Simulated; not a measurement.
# H2W2O8, a composed functional: a self-consistent calculation at fixed positions

Program: an electronic-structure code (development build), plane waves with its own PAW datasets. The cell is a known structure type with other elements put in, then strained and with its atoms displaced. It was generated, and needn't be a real material.

## Input

Lengths are in Å, energies in eV and positions fractional. Keys for the starting density, mixing and convergence are left out.

```yaml
crystal:
  lattice:
    - [4.468242, -0.048982, 0.086068]
    - [-0.059277, 5.279911, 0.02281]
    - [0.022466, 0.020593, 4.599797]
  atoms:
    - { symbol: H, position: [0.508933, 0.670357, 0.247967] }
    - { symbol: H, position: [0.485972, 0.322668, 0.734799] }
    - { symbol: W, position: [0.009728, 0.195133, 0.253818] }
    - { symbol: W, position: [0.992295, 0.829283, 0.724373] }
    - { symbol: O, position: [0.24406, 0.106524, 0.944665] }
    - { symbol: O, position: [0.788355, 0.129884, 0.544463] }
    - { symbol: O, position: [0.754837, 0.880618, 0.051576] }
    - { symbol: O, position: [0.187275, 0.911834, 0.401934] }
    - { symbol: O, position: [0.220469, 0.385927, 0.427376] }
    - { symbol: O, position: [0.721192, 0.387765, 0.121478] }
    - { symbol: O, position: [0.773684, 0.65688, 0.572694] }
    - { symbol: O, position: [0.226959, 0.629528, 0.889251] }
kpoints:
  mp_grid: { grid: [4, 4, 4], shift: [0.5, 0.0, 0.5] }
magnetization:
  spin_polarized: false
scf:
  occupations: { method: fermi_dirac }
  lower_state_search: "off"
hamiltonian:
  pseudopotentials: { kind: paw }
  xc: { exchange: r2scan, correlation: pbe }
basis:
  ecutwfc: 500
```

## Result

- Free energy: -25355.1757 eV per cell, -2112.9313 eV per atom (its zero depends on the PAW datasets)
- Energy extrapolated to zero smearing: -25355.0275 eV per cell
- Valence electrons: 78
- k-points at the start of the run: 32
- Spin: not polarised

Electrons near each atom are the smooth valence density's integral over a sphere (radii in Å: H 0.66, W 1.40, O 0.95). The spheres may overlap, only waves up to 11 Å⁻¹ are summed, and the values aren't ionic charges.

| Atom | Electrons |
|---|---|
| H 1 | 0.27 |
| H 2 | 0.27 |
| W 3 | 15.64 |
| W 4 | 15.82 |
| O 5 | 5.80 |
| O 6 | 6.04 |
| O 7 | 5.73 |
| O 8 | 6.06 |
| O 9 | 6.01 |
| O 10 | 5.69 |
| O 11 | 6.22 |
| O 12 | 5.81 |

Long-wave Fourier components of the smooth valence density, as its integral over the cell times exp(-iG·r), in electrons:

| h k l | d, Å | Re | Im |
|---|---|---|---|
| 0 1 0 | 5.279 | 9.82 | -0.05 |
| 0 0 1 | 4.598 | -2.97 | -1.88 |
| 1 0 0 | 4.467 | 23.7 | 0.09 |
| 0 1 1 | 3.483 | -17.1 | 1.03 |
| 0 1 -1 | 3.451 | 17.2 | -0.26 |
| 1 -1 0 | 3.448 | 10.8 | -0.96 |
| 1 1 0 | 3.373 | 6.73 | 0.51 |
| 1 0 1 | 3.244 | -4.61 | -0.99 |
| 1 0 -1 | 3.166 | -5.70 | -1.26 |
| 1 -1 1 | 2.776 | 8.23 | -0.71 |
| 1 1 1 | 2.752 | -15.6 | -1.94 |
| 1 -1 -1 | 2.742 | -10.8 | -1.10 |
| 1 1 -1 | 2.689 | 13.1 | -0.29 |
| 0 2 0 | 2.639 | -6.41 | 1.15 |

This state isn't known to be the ground state.
